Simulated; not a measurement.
# Li3F, PBE: a self-consistent calculation at fixed positions

Program: an electronic-structure code (development build), plane waves with its own PAW datasets. The cell is a known structure type with other elements put in, at an estimated volume. It was generated, and needn't be a real material.

## Input

Lengths are in Å, energies in eV and positions fractional. Keys for the starting density, mixing and convergence are left out.

```yaml
crystal:
  lattice:
    - [3.523495, 0.0, 0.0]
    - [0.0, 3.523495, 0.0]
    - [0.0, 0.0, 3.523495]
  atoms:
    - { symbol: Li, position: [0.0, 0.5, 0.5] }
    - { symbol: Li, position: [0.5, 0.0, 0.5] }
    - { symbol: Li, position: [0.5, 0.5, 0.0] }
    - { symbol: F, position: [0.0, 0.0, 0.0] }
kpoints:
  mp_grid: { grid: [5, 5, 5], shift: [0.5, 0.5, 0.5] }
magnetization:
  spin_polarized: false
scf:
  occupations: { method: fermi_dirac }
  lower_state_search: "off"
hamiltonian:
  pseudopotentials: { kind: paw }
  xc: pbe
basis:
  ecutwfc: 420
```

## Result

- Free energy: -1422.9239 eV per cell, -355.7310 eV per atom (its zero depends on the PAW datasets)
- Energy extrapolated to zero smearing: -1422.9191 eV per cell
- Valence electrons: 16
- k-points at the start of the run: 10
- Spin: not polarised

Electrons near each atom are the smooth valence density's integral over a sphere (radii in Å: Li 1.40, F 0.96). The spheres may overlap, only waves up to 11 Å⁻¹ are summed, and the values aren't ionic charges.

| Atom | Electrons |
|---|---|
| Li 1 | 2.82 |
| Li 2 | 2.82 |
| Li 3 | 2.82 |
| F 4 | 6.63 |

Long-wave Fourier components of the smooth valence density, as its integral over the cell times exp(-iG·r), in electrons:

| h k l | d, Å | Re | Im |
|---|---|---|---|
| 0 0 1 | 3.523 | 3.60 | 0.00 |
| 0 1 0 | 3.523 | 3.60 | 0.00 |
| 1 0 0 | 3.523 | 3.60 | 0.00 |
| 0 1 1 | 2.491 | 3.40 | 0.00 |
| 0 1 -1 | 2.491 | 3.40 | 0.00 |
| 1 0 1 | 2.491 | 3.40 | 0.00 |
| 1 0 -1 | 2.491 | 3.40 | 0.00 |
| 1 1 0 | 2.491 | 3.40 | 0.00 |
| 1 -1 0 | 2.491 | 3.40 | 0.00 |
| 1 1 1 | 2.034 | 8.49 | 0.00 |
| 1 1 -1 | 2.034 | 8.49 | 0.00 |
| 1 -1 1 | 2.034 | 8.49 | 0.00 |
| 1 -1 -1 | 2.034 | 8.49 | 0.00 |
| 0 0 2 | 1.762 | 7.54 | 0.00 |

This state isn't known to be the ground state.
